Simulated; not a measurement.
# Na4I2Cl2, Hartree-Fock: a self-consistent calculation at fixed positions

Program: an electronic-structure code (development build), plane waves with its own PAW datasets. The cell is a known structure type with other elements put in, at an estimated volume. It was generated, and needn't be a real material.

## Input

Lengths are in Å, energies in eV and positions fractional. Keys for the starting density, mixing and convergence are left out.

```yaml
crystal:
  lattice:
    - [7.229556, 0.0, 0.0]
    - [0.0, 4.433634, 0.0]
    - [4.0e-05, 0.0, 7.475162]
  atoms:
    - { symbol: Na, position: [0.53302, 0.0, 0.74363] }
    - { symbol: Na, position: [0.99824, 0.5, 0.75634] }
    - { symbol: Na, position: [0.53302, 0.0, 0.25638] }
    - { symbol: Na, position: [0.99824, 0.5, 0.24366] }
    - { symbol: I, position: [0.17386, 0.0, 0.5] }
    - { symbol: I, position: [0.357, 0.5, 0.0] }
    - { symbol: Cl, position: [0.68091, 0.5, 0.5] }
    - { symbol: Cl, position: [0.85072, 0.0, 0.0] }
kpoints:
  mp_grid: { grid: [2, 2, 1], shift: [0, 0, 0] }
magnetization:
  spin_polarized: false
scf:
  occupations: { method: fermi_dirac }
hamiltonian:
  pseudopotentials: { kind: paw }
  xc: hf
basis:
  ecutwfc: 420
```

## Result

The hybrid ran on the mesh above. Its free energy and density were then corrected to a 3×4×3 mesh, by adding the change that a PBE run showed between the two meshes.

- Free energy: -22953.3797 eV per cell, -2869.1725 eV per atom (its zero depends on the PAW datasets)
- Valence electrons: 84
- k-points at the start of the run: 4
- Spin: not polarised

Electrons near each atom are the smooth valence density's integral over a sphere (radii in Å: Na 1.40, I 1.40, Cl 1.28). The spheres may overlap, only waves up to 11 Å⁻¹ are summed, and the values aren't ionic charges.

| Atom | Electrons |
|---|---|
| Na 1 | 8.15 |
| Na 2 | 8.15 |
| Na 3 | 8.15 |
| Na 4 | 8.15 |
| I 5 | 15.17 |
| I 6 | 15.17 |
| Cl 7 | 6.24 |
| Cl 8 | 6.24 |

Long-wave Fourier components of the smooth valence density, as its integral over the cell times exp(-iG·r), in electrons:

| h k l | d, Å | Re | Im |
|---|---|---|---|
| 1 0 0 | 7.230 | -1.07 | -11.4 |
| 1 0 1 | 5.197 | -8.28 | 0.79 |
| 1 0 -1 | 5.197 | -8.27 | 0.79 |
| 0 1 1 | 3.813 | -16.0 | 0.00 |
| 0 1 -1 | 3.813 | -16.0 | 0.00 |
| 1 1 0 | 3.780 | -10.6 | 1.06 |
| 1 -1 0 | 3.780 | -10.6 | 1.06 |
| 0 0 2 | 3.738 | 4.75 | 0.00 |
| 2 0 0 | 3.615 | 13.6 | -2.71 |
| 1 1 1 | 3.373 | 2.51 | 25.6 |
| 1 -1 1 | 3.373 | 2.51 | 25.6 |
| 1 1 -1 | 3.373 | 2.51 | 25.6 |
| 1 -1 -1 | 3.373 | 2.51 | 25.6 |
| 1 0 2 | 3.320 | -1.38 | -14.3 |

This state isn't known to be the ground state.
